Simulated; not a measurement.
# Si4Ge2Zn2, a composed functional: a self-consistent calculation at fixed positions

Program: an electronic-structure code (development build), plane waves with its own PAW datasets. The cell is a known structure type with other elements put in, at an estimated volume. It was generated, and needn't be a real material.

## Input

Lengths are in Å, energies in eV and positions fractional. Keys for the starting density, mixing and convergence are left out.

```yaml
crystal:
  lattice:
    - [0.0, 5.38054, 0.0]
    - [5.38054, 0.0, 0.0]
    - [2.69027, 2.69027, -5.29039]
  atoms:
    - { symbol: Si, position: [0.375, 0.389, 0.75] }
    - { symbol: Si, position: [0.611, 0.125, 0.25] }
    - { symbol: Si, position: [0.875, 0.861, 0.75] }
    - { symbol: Si, position: [0.139, 0.625, 0.25] }
    - { symbol: Ge, position: [0.5, 0.5, 0.0] }
    - { symbol: Ge, position: [0.25, 0.75, 0.5] }
    - { symbol: Zn, position: [0.0, 0.0, 0.0] }
    - { symbol: Zn, position: [0.75, 0.25, 0.5] }
kpoints:
  mp_grid: { grid: [2, 2, 2], shift: [0, 0, 0] }
magnetization:
  spin_polarized: false
scf:
  occupations: { method: cold, width: 0.0171 }
hamiltonian:
  pseudopotentials: { kind: paw }
  xc:
    exchange: pbe
    correlation: pbe
    exx: { coeff: 0.118, omega: 0.108 }
basis:
  ecutwfc: 420
```

## Result

The hybrid ran on the mesh above. Its free energy and density were then corrected to a 4×4×4 mesh, by adding the change that a PBE run showed between the two meshes.

- Free energy: -17768.8295 eV per cell, -2221.1037 eV per atom (its zero depends on the PAW datasets)
- Valence electrons: 68
- k-points at the start of the run: 4
- Spin: not polarised

Electrons near each atom are the smooth valence density's integral over a sphere (radii in Å: Si 1.40, Ge 1.40, Zn 1.40). The spheres may overlap, only waves up to 11 Å⁻¹ are summed, and the values aren't ionic charges.

| Atom | Electrons |
|---|---|
| Si 1 | 3.50 |
| Si 2 | 3.50 |
| Si 3 | 3.50 |
| Si 4 | 3.50 |
| Ge 5 | 13.56 |
| Ge 6 | 13.56 |
| Zn 7 | 11.63 |
| Zn 8 | 11.63 |

Long-wave Fourier components of the smooth valence density, as its integral over the cell times exp(-iG·r), in electrons:

| h k l | d, Å | Re | Im |
|---|---|---|---|
| 0 1 0 | 4.796 | -1.88 | 1.88 |
| 0 1 1 | 4.796 | -1.88 | -1.88 |
| 1 0 0 | 4.796 | -1.88 | -1.88 |
| 1 0 1 | 4.796 | -1.88 | 1.88 |
| 1 1 0 | 3.089 | 36.9 | 4.59 |
| 1 1 2 | 3.089 | 36.9 | -4.59 |
| 1 -1 1 | 3.089 | 36.9 | 4.59 |
| 1 -1 -1 | 3.089 | 36.9 | -4.59 |
| 0 1 2 | 2.950 | -1.15 | 1.15 |
| 0 1 -1 | 2.950 | -1.15 | -1.15 |
| 1 0 2 | 2.950 | -1.15 | -1.15 |
| 1 0 -1 | 2.950 | -1.15 | 1.15 |
| 0 2 1 | 2.690 | 31.0 | 0.00 |
| 2 0 1 | 2.690 | 31.0 | 0.00 |

This state isn't known to be the ground state.
